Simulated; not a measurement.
# Mg3Sc2, PBE: a self-consistent calculation at fixed positions

Program: an electronic-structure code (development build), plane waves with its own PAW datasets. The cell is a known structure type with other elements put in, at an estimated volume. It was generated, and needn't be a real material.

## Input

Lengths are in Å, energies in eV and positions fractional. Keys for the starting density, mixing and convergence are left out.

```yaml
crystal:
  lattice:
    - [2.150481, 3.724739, 0.0]
    - [-2.150481, 3.724739, 0.0]
    - [0.0, 0.0, 6.798964]
  atoms:
    - { symbol: Mg, position: [0.0, 0.0, 0.0] }
    - { symbol: Sc, position: [0.3333, 0.3334, 0.235] }
    - { symbol: Sc, position: [0.6667, 0.6666, 0.765] }
    - { symbol: Mg, position: [0.3333, 0.3334, 0.63] }
    - { symbol: Mg, position: [0.6667, 0.6666, 0.37] }
kpoints:
  mp_grid: { grid: [5, 5, 3], shift: [0.0, 0.0, 0.5] }
magnetization:
  spin_polarized: false
scf:
  occupations: { method: fermi_dirac }
  lower_state_search: "off"
hamiltonian:
  pseudopotentials: { kind: paw }
  xc: pbe
basis:
  ecutwfc: 420
```

## Result

- Free energy: -10039.1121 eV per cell, -2007.8224 eV per atom (its zero depends on the PAW datasets)
- Energy extrapolated to zero smearing: -10039.0306 eV per cell
- Valence electrons: 52
- k-points at the start of the run: 24
- Spin: not polarised

Electrons near each atom are the smooth valence density's integral over a sphere (radii in Å: Mg 1.40, Sc 1.40). The spheres may overlap, only waves up to 11 Å⁻¹ are summed, and the values aren't ionic charges.

| Atom | Electrons |
|---|---|
| Mg 1 | 9.05 |
| Sc 2 | 9.63 |
| Sc 3 | 9.63 |
| Mg 4 | 9.22 |
| Mg 5 | 9.22 |

Long-wave Fourier components of the smooth valence density, as its integral over the cell times exp(-iG·r), in electrons:

| h k l | d, Å | Re | Im |
|---|---|---|---|
| 0 0 1 | 6.799 | -1.60 | 0.00 |
| 0 1 0 | 3.725 | -7.35 | 0.00 |
| 1 0 0 | 3.725 | -7.33 | 0.00 |
| 1 1 0 | 3.725 | -7.33 | 0.00 |
| 0 0 2 | 3.400 | -6.99 | 0.00 |
| 0 1 1 | 3.267 | 9.41 | 0.00 |
| 0 1 -1 | 3.267 | 14.0 | 0.00 |
| 1 0 1 | 3.267 | 9.41 | 0.00 |
| 1 0 -1 | 3.267 | 14.0 | 0.00 |
| 1 1 1 | 3.267 | 14.0 | 0.00 |
| 1 1 -1 | 3.267 | 9.41 | 0.00 |
| 0 1 2 | 2.511 | -0.75 | 0.00 |
| 0 1 -2 | 2.511 | 25.0 | 0.00 |
| 1 0 2 | 2.511 | -0.76 | 0.00 |

This state isn't known to be the ground state.
